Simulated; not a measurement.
# B2Lu, RPBE: a self-consistent calculation at fixed positions

Program: an electronic-structure code (development build), plane waves with its own PAW datasets. The cell is a known structure type with other elements put in, at an estimated volume. It was generated, and needn't be a real material.

## Input

Lengths are in Å, energies in eV and positions fractional. Keys for the starting density, mixing and convergence are left out.

```yaml
crystal:
  lattice:
    - [1.62743, 2.81879, 0.0]
    - [-1.62743, 2.81879, 0.0]
    - [0.0, 0.0, 4.087857]
  atoms:
    - { symbol: B, position: [0.3333, 0.3334, 0.5] }
    - { symbol: B, position: [0.6666, 0.6667, 0.5] }
    - { symbol: Lu, position: [0.0, 0.0, 0.0] }
kpoints:
  mp_grid: { grid: [6, 6, 5], shift: [0.0, 0.0, 0.0] }
magnetization:
  spin_polarized: false
scf:
  occupations: { method: fermi_dirac }
  lower_state_search: "off"
hamiltonian:
  pseudopotentials: { kind: paw }
  xc: rpbe
basis:
  ecutwfc: 420
```

## Result

- Free energy: -15060.4706 eV per cell, -5020.1569 eV per atom (its zero depends on the PAW datasets)
- Energy extrapolated to zero smearing: -15060.4511 eV per cell
- Valence electrons: 31
- k-points at the start of the run: 39
- Spin: not polarised

Electrons near each atom are the smooth valence density's integral over a sphere (radii in Å: B 1.15, Lu 1.40). The spheres may overlap, only waves up to 11 Å⁻¹ are summed, and the values aren't ionic charges.

| Atom | Electrons |
|---|---|
| B 1 | 2.92 |
| B 2 | 2.92 |
| Lu 3 | 23.00 |

Long-wave Fourier components of the smooth valence density, as its integral over the cell times exp(-iG·r), in electrons:

| h k l | d, Å | Re | Im |
|---|---|---|---|
| 0 0 1 | 4.088 | 15.9 | 0.00 |
| 0 1 0 | 2.819 | 15.3 | 0.00 |
| 1 0 0 | 2.819 | 15.3 | 0.00 |
| 1 1 0 | 2.819 | 15.3 | 0.00 |
| 0 1 1 | 2.321 | 15.2 | 0.00 |
| 0 1 -1 | 2.321 | 15.2 | 0.00 |
| 1 0 1 | 2.321 | 15.2 | 0.00 |
| 1 0 -1 | 2.321 | 15.2 | 0.00 |
| 1 1 1 | 2.321 | 15.2 | 0.00 |
| 1 1 -1 | 2.321 | 15.2 | 0.00 |
| 0 0 2 | 2.044 | 13.8 | 0.00 |
| 0 1 2 | 1.655 | 9.86 | 0.00 |
| 0 1 -2 | 1.655 | 9.86 | 0.00 |
| 1 0 2 | 1.655 | 9.86 | 0.00 |

This state isn't known to be the ground state.
